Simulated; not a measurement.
# Se6Sm, PBE: a self-consistent calculation at fixed positions

Program: an electronic-structure code (development build), plane waves with its own PAW datasets. The system is an isolated atom, molecule or cluster in a periodic box.

## Input

Lengths are in Å, energies in eV and positions fractional. Keys for the starting density, mixing and convergence are left out.

```yaml
crystal:
  lattice:
    - [16.052338, 0.0, 0.0]
    - [0.0, 16.044778, 0.0]
    - [0.0, 0.0, 15.525809]
  atoms:
    - { symbol: Se, position: [0.658303766, 0.528436461, 0.422930053] }
    - { symbol: Se, position: [0.428440094, 0.587324617, 0.353284226] }
    - { symbol: Se, position: [0.508234869, 0.658142764, 0.592309172] }
    - { symbol: Se, position: [0.566753751, 0.415439764, 0.646715774] }
    - { symbol: Se, position: [0.494970833, 0.341857236, 0.404757705] }
    - { symbol: Sm, position: [0.499185097, 0.497782283, 0.497921513], spin: 5 }
    - { symbol: Se, position: [0.341696234, 0.469058981, 0.578733419] }
kpoints:
  mp_grid: { grid: [1, 1, 1], shift: [0.0, 0.0, 0.0] }
magnetization:
  spin_polarized: true
scf:
  occupations: { method: gaussian, width: 0.165 }
hamiltonian:
  pseudopotentials: { kind: paw }
  xc: pbe
basis:
  ecutwfc: 420
```

## Result

- Free energy: -41053.3473 eV per cell, -5864.7639 eV per atom (its zero depends on the PAW datasets)
- Energy extrapolated to zero smearing: -41053.2692 eV per cell
- Valence electrons: 112
- k-points at the start of the run: 1
- Spin: collinear
- Total spin moment of the cell: about -4.0 μB

Electrons near each atom are the smooth valence density's integral over a sphere (radii in Å: Se 1.40, Sm 1.40). The spheres may overlap, only waves up to 11 Å⁻¹ are summed, and the values aren't ionic charges. The spin moments are the program's own, from other spheres that don't overlap.

| Atom | Electrons | Spin moment, μB |
|---|---|---|
| Se 1 | 14.61 | -1.05 |
| Se 2 | 14.60 | -1.09 |
| Se 3 | 14.58 | -1.16 |
| Se 4 | 14.61 | -1.07 |
| Se 5 | 14.60 | -1.08 |
| Sm 6 | 13.68 | 5.20 |
| Se 7 | 14.61 | -1.05 |

Long-wave Fourier components of the smooth valence density, as its integral over the cell times exp(-iG·r), in electrons:

| h k l | d, Å | Re | Im |
|---|---|---|---|
| 1 0 0 | 16.052 | -92.6 | -0.19 |
| 0 1 0 | 16.045 | -90.6 | -0.23 |
| 0 0 1 | 15.526 | -88.4 | -0.30 |
| 1 1 0 | 11.348 | 73.4 | 0.42 |
| 1 -1 0 | 11.348 | 71.8 | -0.08 |
| 1 0 1 | 11.160 | 73.6 | 0.20 |
| 1 0 -1 | 11.160 | 71.4 | -0.21 |
| 0 1 1 | 11.157 | 72.9 | 0.23 |
| 0 1 -1 | 11.157 | 70.9 | 0.04 |
| 1 1 1 | 9.162 | -57.3 | -0.67 |
| 1 1 -1 | 9.162 | -54.8 | 0.38 |
| 1 -1 1 | 9.162 | -62.3 | 0.58 |
| 1 -1 -1 | 9.162 | -54.1 | -0.36 |
| 2 0 0 | 8.026 | 51.3 | 0.12 |

This state isn't known to be the ground state.
